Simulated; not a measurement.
# Ba3ReNb2O9, PBE: a self-consistent calculation at fixed positions

Program: an electronic-structure code (development build), plane waves with its own PAW datasets. The cell is a slab in vacuum. It was generated, and needn't be a real material.

## Input

Lengths are in Å, energies in eV and positions fractional. Keys for the starting density, mixing and convergence are left out.

```yaml
crystal:
  lattice:
    - [5.93269, 0.0, 0.0]
    - [-0.002, 7.284826, 0.0]
    - [0.0, 0.0, 16.597219]
  atoms:
    - { symbol: Ba, position: [0.043012, 0.340461, 0.174117] }
    - { symbol: Ba, position: [0.537435, 0.661542, 0.075187] }
    - { symbol: Ba, position: [0.530132, 0.994218, 0.282191] }
    - { symbol: Re, position: [0.534458, 0.486479, 0.272594] }
    - { symbol: Nb, position: [0.037052, 0.824751, 0.175979] }
    - { symbol: Nb, position: [0.539769, 0.186017, 0.081389] }
    - { symbol: O, position: [0.053715, 0.989639, 0.283076] }
    - { symbol: O, position: [0.788419, 0.998959, 0.129241] }
    - { symbol: O, position: [0.30344, 0.994809, 0.131768] }
    - { symbol: O, position: [0.035979, 0.67447, 0.081058] }
    - { symbol: O, position: [0.290544, 0.684462, 0.231508] }
    - { symbol: O, position: [0.805031, 0.68049, 0.227814] }
    - { symbol: O, position: [0.303097, 0.342493, 0.024256] }
    - { symbol: O, position: [0.529998, 0.317723, 0.16917] }
    - { symbol: O, position: [0.785145, 0.327636, 0.024606] }
kpoints:
  mp_grid: { grid: [3, 3, 1], shift: [0.5, 0.5, 0.0] }
magnetization:
  spin_polarized: false
scf:
  occupations: { method: fermi_dirac }
  lower_state_search: "off"
hamiltonian:
  pseudopotentials: { kind: paw }
  xc: pbe
basis:
  ecutwfc: 420
```

## Result

- Free energy: -42932.0836 eV per cell, -2862.1389 eV per atom (its zero depends on the PAW datasets)
- Energy extrapolated to zero smearing: -42931.8985 eV per cell
- Valence electrons: 125
- k-points at the start of the run: 5
- Spin: not polarised

Electrons near each atom are the smooth valence density's integral over a sphere (radii in Å: Ba 1.40, Re 1.40, Nb 1.40, O 0.95). The spheres may overlap, only waves up to 11 Å⁻¹ are summed, and the values aren't ionic charges.

| Atom | Electrons |
|---|---|
| Ba 1 | 7.35 |
| Ba 2 | 7.33 |
| Ba 3 | 7.34 |
| Re 4 | 13.29 |
| Nb 5 | 11.81 |
| Nb 6 | 12.03 |
| O 7 | 5.52 |
| O 8 | 5.65 |
| O 9 | 5.65 |
| O 10 | 5.61 |
| O 11 | 5.62 |
| O 12 | 5.64 |
| O 13 | 5.50 |
| O 14 | 5.84 |
| O 15 | 5.51 |

Long-wave Fourier components of the smooth valence density, as its integral over the cell times exp(-iG·r), in electrons:

| h k l | d, Å | Re | Im |
|---|---|---|---|
| 0 0 1 | 16.597 | 54.1 | -90.4 |
| 0 0 2 | 8.299 | -27.9 | -51.5 |
| 0 1 0 | 7.285 | -2.68 | -0.29 |
| 0 1 1 | 6.671 | 5.07 | -9.13 |
| 0 1 -1 | 6.671 | -10.2 | -7.10 |
| 1 0 0 | 5.933 | -13.9 | 1.84 |
| 1 0 1 | 5.587 | -3.25 | 9.61 |
| 1 0 -1 | 5.587 | -4.08 | -7.02 |
| 0 0 3 | 5.532 | -11.3 | 0.06 |
| 0 1 2 | 5.475 | -3.39 | -21.0 |
| 0 1 -2 | 5.475 | -2.10 | -13.4 |
| 1 0 2 | 4.826 | -0.77 | -0.42 |
| 1 0 -2 | 4.826 | -0.75 | 4.13 |
| 1 -1 0 | 4.601 | 5.99 | -20.7 |

This state isn't known to be the ground state.
